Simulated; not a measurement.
# AlCu4Mn2, r2SCAN: a self-consistent calculation at fixed positions

Program: an electronic-structure code (development build), plane waves with its own PAW datasets. The cell is a crystal's, with a point defect. It was generated, and needn't be a real material.

## Input

Lengths are in Å, energies in eV and positions fractional. Keys for the starting density, mixing and convergence are left out.

```yaml
crystal:
  lattice:
    - [-2.974251, 5.884765, 2.932726]
    - [2.940583, 0.022671, 2.853717]
    - [3.027447, 3.001077, -0.064192]
  atoms:
    - { symbol: Al, position: [0.494718, 0.488156, 0.003034] }
    - { symbol: Cu, position: [0.10124, 0.421258, 0.231068] }
    - { symbol: Cu, position: [0.612425, 0.841641, 0.317445] }
    - { symbol: Cu, position: [0.366965, 0.10077, 0.79972] }
    - { symbol: Cu, position: [0.883672, 0.581589, 0.771468] }
    - { symbol: Mn, position: [0.233681, 0.74937, 0.524948] }
    - { symbol: Mn, position: [0.7495, 0.254244, 0.514698] }
kpoints:
  mp_grid: { grid: [3, 5, 5], shift: [0.5, 0.5, 0.0] }
magnetization:
  spin_polarized: false
scf:
  occupations: { method: fermi_dirac, width: 0.0702 }
  lower_state_search: "off"
hamiltonian:
  pseudopotentials: { kind: paw }
  xc: r2scan
basis:
  ecutwfc: 500
```

## Result

- Free energy: -34867.3846 eV per cell, -4981.0549 eV per atom (its zero depends on the PAW datasets)
- Energy extrapolated to zero smearing: -34867.2530 eV per cell
- Valence electrons: 109
- k-points at the start of the run: 38
- Spin: not polarised

Electrons near each atom are the smooth valence density's integral over a sphere (radii in Å: Al 1.40, Cu 1.40, Mn 1.40). The spheres may overlap, only waves up to 11 Å⁻¹ are summed, and the values aren't ionic charges.

| Atom | Electrons |
|---|---|
| Al 1 | 2.27 |
| Cu 2 | 18.54 |
| Cu 3 | 18.72 |
| Cu 4 | 18.69 |
| Cu 5 | 18.56 |
| Mn 6 | 14.45 |
| Mn 7 | 14.43 |

Long-wave Fourier components of the smooth valence density, as its integral over the cell times exp(-iG·r), in electrons:

| h k l | d, Å | Re | Im |
|---|---|---|---|
| 1 0 0 | 6.829 | 1.32 | -0.34 |
| 1 0 1 | 3.615 | 4.22 | -7.58 |
| 0 1 1 | 3.579 | 1.48 | -3.73 |
| 0 0 1 | 3.487 | -19.2 | 3.39 |
| 0 1 0 | 3.486 | -7.35 | 4.02 |
| 2 0 0 | 3.414 | -14.2 | -1.58 |
| 1 1 1 | 3.387 | -19.3 | 1.95 |
| 1 -1 0 | 3.354 | -32.3 | -2.16 |
| 1 -1 -1 | 2.990 | -35.4 | -5.20 |
| 2 0 1 | 2.965 | -34.3 | 4.16 |
| 1 1 0 | 2.904 | -35.3 | -7.21 |
| 1 0 -1 | 2.765 | 1.77 | -6.86 |
| 2 -1 0 | 2.688 | -13.1 | 1.69 |
| 2 1 1 | 2.680 | -2.69 | 2.57 |

This state isn't known to be the ground state.
